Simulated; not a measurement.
# S2LuRb, a composed functional: a self-consistent calculation at fixed positions

Program: an electronic-structure code (development build), plane waves with its own PAW datasets. The cell is a known structure type with other elements put in, then strained and with its atoms displaced. It was generated, and needn't be a real material.

## Input

Lengths are in Å, energies in eV and positions fractional. Keys for the starting density, mixing and convergence are left out.

```yaml
crystal:
  lattice:
    - [3.937129, -0.086423, 0.06938]
    - [-2.043409, 3.455149, -0.041082]
    - [0.182146, -2.288691, 7.834526]
  atoms:
    - { symbol: S, position: [0.260103, 0.479858, 0.691263] }
    - { symbol: S, position: [0.762794, 0.51869, 0.307093] }
    - { symbol: Lu, position: [0.505155, 0.967505, 0.498834] }
    - { symbol: Rb, position: [0.997054, 0.999353, 0.979197] }
kpoints:
  mp_grid: { grid: [5, 6, 3], shift: [0.0, 0.5, 0.5] }
magnetization:
  spin_polarized: false
scf:
  occupations: { method: gaussian, width: 0.0432 }
  lower_state_search: "off"
hamiltonian:
  pseudopotentials: { kind: paw }
  xc: { exchange: r2scan, correlation: pbe }
basis:
  ecutwfc: 500
```

## Result

- Free energy: -19839.4892 eV per cell, -4959.8723 eV per atom (its zero depends on the PAW datasets)
- Energy extrapolated to zero smearing: -19839.4892 eV per cell
- Valence electrons: 46
- k-points at the start of the run: 45
- Spin: not polarised

Electrons near each atom are the smooth valence density's integral over a sphere (radii in Å: S 1.32, Lu 1.40, Rb 1.40). The spheres may overlap, only waves up to 11 Å⁻¹ are summed, and the values aren't ionic charges.

| Atom | Electrons |
|---|---|
| S 1 | 5.47 |
| S 2 | 5.43 |
| Lu 3 | 22.78 |
| Rb 4 | 7.50 |

Long-wave Fourier components of the smooth valence density, as its integral over the cell times exp(-iG·r), in electrons:

| h k l | d, Å | Re | Im |
|---|---|---|---|
| 0 0 1 | 7.827 | -19.4 | 0.81 |
| 0 0 2 | 3.913 | 18.9 | 1.64 |
| 1 -1 0 | 3.420 | -12.2 | 4.33 |
| 0 1 -1 | 3.375 | -11.5 | -4.17 |
| 1 -1 1 | 3.360 | 16.2 | -3.01 |
| 1 0 0 | 3.324 | -13.3 | 0.66 |
| 0 1 0 | 3.272 | 16.0 | 3.66 |
| 1 0 -1 | 3.192 | 16.6 | -0.78 |
| 0 1 -2 | 2.951 | 25.0 | 2.13 |
| 1 -1 -1 | 2.949 | 25.2 | -4.93 |
| 1 0 1 | 2.941 | 25.9 | -0.16 |
| 1 -1 2 | 2.836 | -9.66 | 4.52 |
| 0 1 1 | 2.756 | -10.1 | -2.95 |
| 1 0 -2 | 2.688 | -9.74 | -0.33 |

This state isn't known to be the ground state.
